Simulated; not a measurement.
# Ba4OSb2, a composed functional: a self-consistent calculation at fixed positions

Program: an electronic-structure code (development build), plane waves with its own PAW datasets. The cell is strained, with displaced atoms. It was generated, and needn't be a real material.

## Input

Lengths are in Å, energies in eV and positions fractional. Keys for the starting density, mixing and convergence are left out.

```yaml
crystal:
  lattice:
    - [0.000271, 5.198204, -0.009673]
    - [5.186662, 0.000271, -0.017775]
    - [2.624642, 2.616203, -9.103427]
  atoms:
    - { symbol: Ba, position: [0.330124, 0.335369, 0.348173] }
    - { symbol: Ba, position: [0.661478, 0.681437, 0.650572] }
    - { symbol: O, position: [0.49578, 0.521736, 0.991985] }
    - { symbol: Sb, position: [0.145536, 0.144962, 0.7199] }
    - { symbol: Sb, position: [0.85859, 0.863332, 0.269899] }
    - { symbol: Ba, position: [0.517872, 0.98677, 0.993112] }
    - { symbol: Ba, position: [0.992335, 0.485019, 1.9e-05] }
kpoints:
  mp_grid: { grid: [4, 4, 2], shift: [0.0, 0.5, 0.5] }
magnetization:
  spin_polarized: false
scf:
  occupations: { method: fermi_dirac }
  lower_state_search: "off"
hamiltonian:
  pseudopotentials: { kind: paw }
  xc: { exchange: { rpw86: 0.18, pbe: 0.82 }, correlation: pbe }
basis:
  ecutwfc: 420
```

## Result

- Free energy: -37402.1498 eV per cell, -5343.1643 eV per atom (its zero depends on the PAW datasets)
- Energy extrapolated to zero smearing: -37402.1490 eV per cell
- Valence electrons: 76
- k-points at the start of the run: 16
- Spin: not polarised

Electrons near each atom are the smooth valence density's integral over a sphere (radii in Å: Ba 1.40, O 0.95, Sb 1.40). The spheres may overlap, only waves up to 11 Å⁻¹ are summed, and the values aren't ionic charges.

| Atom | Electrons |
|---|---|
| Ba 1 | 7.34 |
| Ba 2 | 7.34 |
| O 3 | 5.62 |
| Sb 4 | 13.20 |
| Sb 5 | 13.19 |
| Ba 6 | 7.46 |
| Ba 7 | 7.44 |

Long-wave Fourier components of the smooth valence density, as its integral over the cell times exp(-iG·r), in electrons:

| h k l | d, Å | Re | Im |
|---|---|---|---|
| 0 0 1 | 9.089 | 8.78 | 0.49 |
| 1 0 1 | 5.003 | 5.91 | 0.49 |
| 0 1 1 | 4.997 | 5.05 | 1.07 |
| 1 0 0 | 4.993 | 3.26 | 0.52 |
| 0 1 0 | 4.979 | 4.13 | 0.60 |
| 0 0 2 | 4.545 | -8.88 | -0.40 |
| 0 1 2 | 3.954 | -13.7 | -0.59 |
| 1 0 2 | 3.953 | -13.5 | -0.88 |
| 1 0 -1 | 3.938 | -14.2 | 2.26 |
| 0 1 -1 | 3.927 | -13.9 | 1.23 |
| 1 1 1 | 3.672 | 25.9 | -1.38 |
| 1 -1 0 | 3.671 | 25.9 | 2.97 |
| 1 1 2 | 3.413 | -10.8 | -0.83 |
| 1 -1 -1 | 3.407 | -11.4 | 1.48 |

This state isn't known to be the ground state.
